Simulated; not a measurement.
# W2Mn4O8, PBE +U: a self-consistent calculation at fixed positions

Program: an electronic-structure code (development build), plane waves with its own PAW datasets. The cell is a known structure type with other elements put in, then strained and with its atoms displaced. It was generated, and needn't be a real material.

## Input

Lengths are in Å, energies in eV and positions fractional. Keys for the starting density, mixing and convergence are left out.

```yaml
crystal:
  lattice:
    - [-0.023423, 4.26155, 4.301224]
    - [4.328919, 0.044211, 4.23359]
    - [4.395137, 4.260135, -0.022007]
  atoms:
    - { symbol: W, position: [0.130956, 0.117805, 0.131393] }
    - { symbol: W, position: [0.879252, 0.883164, 0.866426] }
    - { symbol: Mn, position: [0.501164, 0.501848, 0.499957] }
    - { symbol: Mn, position: [0.006493, 0.488458, 0.510364] }
    - { symbol: Mn, position: [0.496639, 0.495936, 0.996388] }
    - { symbol: Mn, position: [0.488584, 0.989415, 0.511479] }
    - { symbol: O, position: [0.255668, 0.280718, 0.247748] }
    - { symbol: O, position: [0.275573, 0.752567, 0.743057] }
    - { symbol: O, position: [0.248854, 0.269287, 0.730876] }
    - { symbol: O, position: [0.744271, 0.273743, 0.745771] }
    - { symbol: O, position: [0.710299, 0.280221, 0.247444] }
    - { symbol: O, position: [0.730319, 0.760635, 0.732563] }
    - { symbol: O, position: [0.264437, 0.721064, 0.255581] }
    - { symbol: O, position: [0.727944, 0.732096, 0.280638] }
kpoints:
  mp_grid: { grid: [4, 4, 4], shift: [0.5, 0.5, 0.0] }
magnetization:
  spin_polarized: true
scf:
  occupations: { method: cold, width: 0.1443 }
hamiltonian:
  pseudopotentials: { kind: paw }
  xc: pbe
  hubbard:
    projectors: all-electron-ortho-atomic
    sites: [{ species: Mn, l: d, u_eff: 1.89 }]
basis:
  ecutwfc: 420
```

## Result

- Free energy: -40898.8327 eV per cell, -2921.3452 eV per atom (its zero depends on the PAW datasets)
- Energy extrapolated to zero smearing: -40898.8382 eV per cell
- Valence electrons: 136
- k-points at the start of the run: 32
- Spin: collinear
- Total spin moment of the cell: about 6.0 μB

Electrons near each atom are the smooth valence density's integral over a sphere (radii in Å: W 1.40, Mn 1.40, O 0.95). The spheres may overlap, only waves up to 11 Å⁻¹ are summed, and the values aren't ionic charges. The spin moments are the program's own, from other spheres that don't overlap.

| Atom | Electrons | Spin moment, μB |
|---|---|---|
| W 1 | 12.63 | -0.62 |
| W 2 | 12.71 | -0.62 |
| Mn 3 | 14.76 | 3.74 |
| Mn 4 | 14.66 | 3.78 |
| Mn 5 | 14.87 | 3.72 |
| Mn 6 | 14.72 | -3.76 |
| O 7 | 5.78 | -0.01 |
| O 8 | 5.81 | -0.02 |
| O 9 | 5.77 | -0.02 |
| O 10 | 5.81 | 0.00 |
| O 11 | 5.72 | -0.01 |
| O 12 | 5.75 | -0.03 |
| O 13 | 5.77 | 0.02 |
| O 14 | 5.73 | -0.02 |

Long-wave Fourier components of the smooth valence density, as its integral over the cell times exp(-iG·r), in electrons:

| h k l | d, Å | Re | Im |
|---|---|---|---|
| 1 0 0 | 4.996 | -15.0 | -2.19 |
| 0 0 1 | 4.992 | -13.9 | 2.09 |
| 1 1 1 | 4.961 | 14.1 | 1.81 |
| 0 1 0 | 4.892 | -14.5 | -0.15 |
| 0 1 1 | 4.373 | 0.07 | 0.60 |
| 1 1 0 | 4.277 | 1.16 | -2.29 |
| 1 0 1 | 4.238 | -1.00 | 1.05 |
| 1 0 -1 | 3.090 | 15.1 | -0.87 |
| 1 1 2 | 3.059 | -14.9 | 2.66 |
| 1 -1 0 | 3.028 | 15.3 | 2.09 |
| 2 1 1 | 3.027 | -15.1 | -2.78 |
| 1 2 1 | 3.026 | -15.2 | -0.27 |
| 0 1 -1 | 2.994 | 14.7 | -3.67 |
| 0 1 2 | 2.644 | -26.9 | -0.81 |

This state isn't known to be the ground state.
